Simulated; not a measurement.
# Cd4As6I2, a composed functional: a self-consistent calculation at fixed positions

Program: an electronic-structure code (development build), plane waves with its own PAW datasets. The cell is disordered. It was generated, and needn't be a real material.

## Input

Lengths are in Å, energies in eV and positions fractional. Keys for the starting density, mixing and convergence are left out.

```yaml
crystal:
  lattice:
    - [5.949237, -0.860192, 0.575739]
    - [0.153851, 7.579633, 1.698607]
    - [-1.022082, -0.826068, 7.46822]
  atoms:
    - { symbol: Cd, position: [0.999109, 0.920602, 0.458362] }
    - { symbol: Cd, position: [0.774017, 0.438174, 0.135536] }
    - { symbol: Cd, position: [0.818542, 0.126611, 0.786434] }
    - { symbol: Cd, position: [0.296761, 0.574252, 0.235918] }
    - { symbol: As, position: [0.521863, 0.293823, 0.4865] }
    - { symbol: As, position: [0.927362, 0.517375, 0.519948] }
    - { symbol: As, position: [0.016193, 0.691278, 0.841053] }
    - { symbol: As, position: [0.695439, 0.882104, 0.132509] }
    - { symbol: As, position: [0.504332, 0.679274, 0.854214] }
    - { symbol: As, position: [0.49313, 0.84499, 0.487167] }
    - { symbol: I, position: [0.308178, 0.033523, 0.778059] }
    - { symbol: I, position: [0.332915, 0.131303, 0.166558] }
kpoints:
  mp_grid: { grid: [3, 3, 3], shift: [0.5, 0.5, 0.0] }
magnetization:
  spin_polarized: false
scf:
  occupations: { method: fermi_dirac, width: 0.0268 }
  lower_state_search: "off"
hamiltonian:
  pseudopotentials: { kind: paw }
  xc: { exchange: r2scan, correlation: pbe }
basis:
  ecutwfc: 500
```

## Result

- Free energy: -77302.7994 eV per cell, -6441.8999 eV per atom (its zero depends on the PAW datasets)
- Energy extrapolated to zero smearing: -77302.7902 eV per cell
- Valence electrons: 204
- k-points at the start of the run: 14
- Spin: not polarised

Electrons near each atom are the smooth valence density's integral over a sphere (radii in Å: Cd 1.40, As 1.40, I 1.40). The spheres may overlap, only waves up to 11 Å⁻¹ are summed, and the values aren't ionic charges.

| Atom | Electrons |
|---|---|
| Cd 1 | 18.51 |
| Cd 2 | 18.52 |
| Cd 3 | 18.53 |
| Cd 4 | 18.50 |
| As 5 | 13.67 |
| As 6 | 13.66 |
| As 7 | 13.67 |
| As 8 | 13.68 |
| As 9 | 13.66 |
| As 10 | 13.69 |
| I 11 | 15.07 |
| I 12 | 15.05 |

Long-wave Fourier components of the smooth valence density, as its integral over the cell times exp(-iG·r), in electrons:

| h k l | d, Å | Re | Im |
|---|---|---|---|
| 0 1 0 | 7.689 | 10.5 | 17.0 |
| 0 0 1 | 7.539 | -5.61 | -5.45 |
| 1 0 0 | 6.009 | -8.85 | 9.26 |
| 0 1 1 | 5.689 | -9.56 | 23.3 |
| 0 1 -1 | 5.122 | -4.61 | -23.1 |
| 1 -1 0 | 4.974 | -12.3 | -14.1 |
| 1 0 -1 | 4.729 | -0.44 | -8.03 |
| 1 0 1 | 4.669 | -14.5 | 19.1 |
| 1 1 0 | 4.527 | 2.71 | -1.42 |
| 1 -1 -1 | 4.310 | 0.19 | 21.7 |
| 1 -1 1 | 4.010 | -0.11 | 1.52 |
| 1 1 1 | 3.973 | 1.00 | -3.24 |
| 0 2 0 | 3.844 | 20.8 | -12.0 |
| 1 1 -1 | 3.795 | -14.7 | -20.0 |

This state isn't known to be the ground state.
